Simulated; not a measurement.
# BeF4, PBE0: a self-consistent calculation at fixed positions

Program: an electronic-structure code (development build), plane waves with its own PAW datasets. The system is an isolated atom, molecule or cluster in a periodic box.

## Input

Lengths are in Å, energies in eV and positions fractional. Keys for the starting density, mixing and convergence are left out.

```yaml
crystal:
  lattice:
    - [12.272653, 0.0, 0.0]
    - [0.0, 12.586298, 0.0]
    - [0.0, 0.0, 12.657302]
  atoms:
    - { symbol: Be, position: [0.508144987, 0.483876106, 0.496165405] }
    - { symbol: F, position: [0.472818268, 0.588726689, 0.481376478] }
    - { symbol: F, position: [0.421783984, 0.411273311, 0.499458836] }
    - { symbol: F, position: [0.57013351, 0.474205574, 0.591033838] }
    - { symbol: F, position: [0.578216016, 0.451263306, 0.408966162] }
kpoints:
  mp_grid: { grid: [1, 1, 1], shift: [0, 0, 0] }
magnetization:
  spin_polarized: true
scf:
  occupations: { method: methfessel_paxton, width: 0.0368 }
hamiltonian:
  pseudopotentials: { kind: paw }
  xc: pbe0
total_charge: 1
basis:
  ecutwfc: 420
```

## Result

- Free energy: -3308.5686 eV per cell, -661.7137 eV per atom (its zero depends on the PAW datasets)
- Valence electrons: 29
- k-points at the start of the run: 1
- Spin: collinear
- Total spin moment of the cell: about 3.0 μB

Electrons near each atom are the smooth valence density's integral over a sphere (radii in Å: Be 1.31, F 0.96). The spheres may overlap, only waves up to 11 Å⁻¹ are summed, and the values aren't ionic charges. The spin moments are the program's own, from other spheres that don't overlap.

| Atom | Electrons | Spin moment, μB |
|---|---|---|
| Be 1 | 8.81 | -0.01 |
| F 2 | 6.44 | 0.60 |
| F 3 | 6.57 | 0.46 |
| F 4 | 6.43 | 0.62 |
| F 5 | 6.40 | 0.66 |

Long-wave Fourier components of the smooth valence density, as its integral over the cell times exp(-iG·r), in electrons:

| h k l | d, Å | Re | Im |
|---|---|---|---|
| 0 0 1 | 12.657 | -26.3 | -0.83 |
| 0 1 0 | 12.586 | -26.0 | -3.37 |
| 1 0 0 | 12.273 | -26.1 | 1.69 |
| 0 1 1 | 8.925 | 23.4 | 3.43 |
| 0 1 -1 | 8.925 | 23.6 | 2.27 |
| 1 0 1 | 8.811 | 23.8 | 0.00 |
| 1 0 -1 | 8.811 | 23.7 | -1.45 |
| 1 1 0 | 8.787 | 23.8 | 0.45 |
| 1 -1 0 | 8.787 | 23.1 | -4.72 |
| 1 1 1 | 7.218 | -21.2 | -1.75 |
| 1 1 -1 | 7.218 | -21.3 | -0.11 |
| 1 -1 1 | 7.218 | -21.1 | 3.17 |
| 1 -1 -1 | 7.218 | -21.0 | 3.52 |
| 0 0 2 | 6.329 | 19.3 | 1.57 |

This state isn't known to be the ground state.
